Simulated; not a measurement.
# Co4Sn4Dy4, PBE: a self-consistent calculation at fixed positions

Program: an electronic-structure code (development build), plane waves with its own PAW datasets. The cell is a slab in vacuum. It was generated, and needn't be a real material.

## Input

Lengths are in Å, energies in eV and positions fractional. Keys for the starting density, mixing and convergence are left out.

```yaml
crystal:
  lattice:
    - [4.621562, 0.0, 0.0]
    - [0.12265, 7.441719, 0.0]
    - [0.0, 0.0, 15.337737]
  atoms:
    - { symbol: Co, position: [0.271117, 0.609725, 0.414175] }
    - { symbol: Co, position: [0.757612, 0.064592, 0.044587] }
    - { symbol: Co, position: [0.241776, 0.960392, 0.186668] }
    - { symbol: Co, position: [0.74781, 0.468002, 0.267165] }
    - { symbol: Sn, position: [0.2616, 0.599542, 0.262932] }
    - { symbol: Sn, position: [0.75775, 0.08742, 0.188913] }
    - { symbol: Sn, position: [0.241432, 0.935054, 0.034352] }
    - { symbol: Sn, position: [0.773777, 0.458644, 0.423073] }
    - { symbol: Dy, position: [0.272661, 0.229984, 0.354125] }
    - { symbol: Dy, position: [0.746865, 0.719266, 0.100441] }
    - { symbol: Dy, position: [0.253706, 0.301989, 0.126456] }
    - { symbol: Dy, position: [0.766051, 0.827488, 0.33118] }
kpoints:
  mp_grid: { grid: [4, 3, 1], shift: [0.0, 0.0, 0.0] }
magnetization:
  spin_polarized: false
scf:
  occupations: { method: fermi_dirac }
  lower_state_search: "off"
hamiltonian:
  pseudopotentials: { kind: paw }
  xc: pbe
basis:
  ecutwfc: 420
```

## Result

- Free energy: -87005.8126 eV per cell, -7250.4844 eV per atom (its zero depends on the PAW datasets)
- Energy extrapolated to zero smearing: -87004.1322 eV per cell
- Valence electrons: 204
- k-points at the start of the run: 7
- Spin: not polarised

Electrons near each atom are the smooth valence density's integral over a sphere (radii in Å: Co 1.39, Sn 1.40, Dy 1.40). The spheres may overlap, only waves up to 11 Å⁻¹ are summed, and the values aren't ionic charges.

| Atom | Electrons |
|---|---|
| Co 1 | 16.65 |
| Co 2 | 16.88 |
| Co 3 | 16.89 |
| Co 4 | 16.77 |
| Sn 5 | 12.64 |
| Sn 6 | 12.76 |
| Sn 7 | 12.57 |
| Sn 8 | 12.48 |
| Dy 9 | 17.92 |
| Dy 10 | 17.97 |
| Dy 11 | 18.01 |
| Dy 12 | 17.98 |

Long-wave Fourier components of the smooth valence density, as the integral over the cell of the density times exp(-iG·r), in electrons:

| h k l | d, Å | Re | Im |
|---|---|---|---|
| 0 0 1 | 15.338 | 19.7 | -139 |
| 0 0 2 | 7.669 | -18.1 | -6.62 |
| 0 1 0 | 7.442 | 3.61 | 5.90 |
| 0 1 1 | 6.695 | 49.5 | 1.02 |
| 0 1 -1 | 6.695 | 44.1 | -6.91 |
| 0 1 2 | 5.341 | 4.43 | -34.9 |
| 0 1 -2 | 5.341 | 16.8 | 38.6 |
| 0 0 3 | 5.113 | 16.0 | -41.4 |
| 1 0 0 | 4.621 | -0.07 | 0.14 |
| 1 0 1 | 4.425 | 1.07 | 8.48 |
| 1 0 -1 | 4.425 | 3.21 | 7.36 |
| 0 1 3 | 4.214 | 3.49 | 6.13 |
| 0 1 -3 | 4.214 | 2.57 | 9.37 |
| 1 0 2 | 3.958 | 4.74 | -0.66 |

This state isn't known to be the ground state. Spin polarisation was switched off, and a magnetic state may lie much lower.
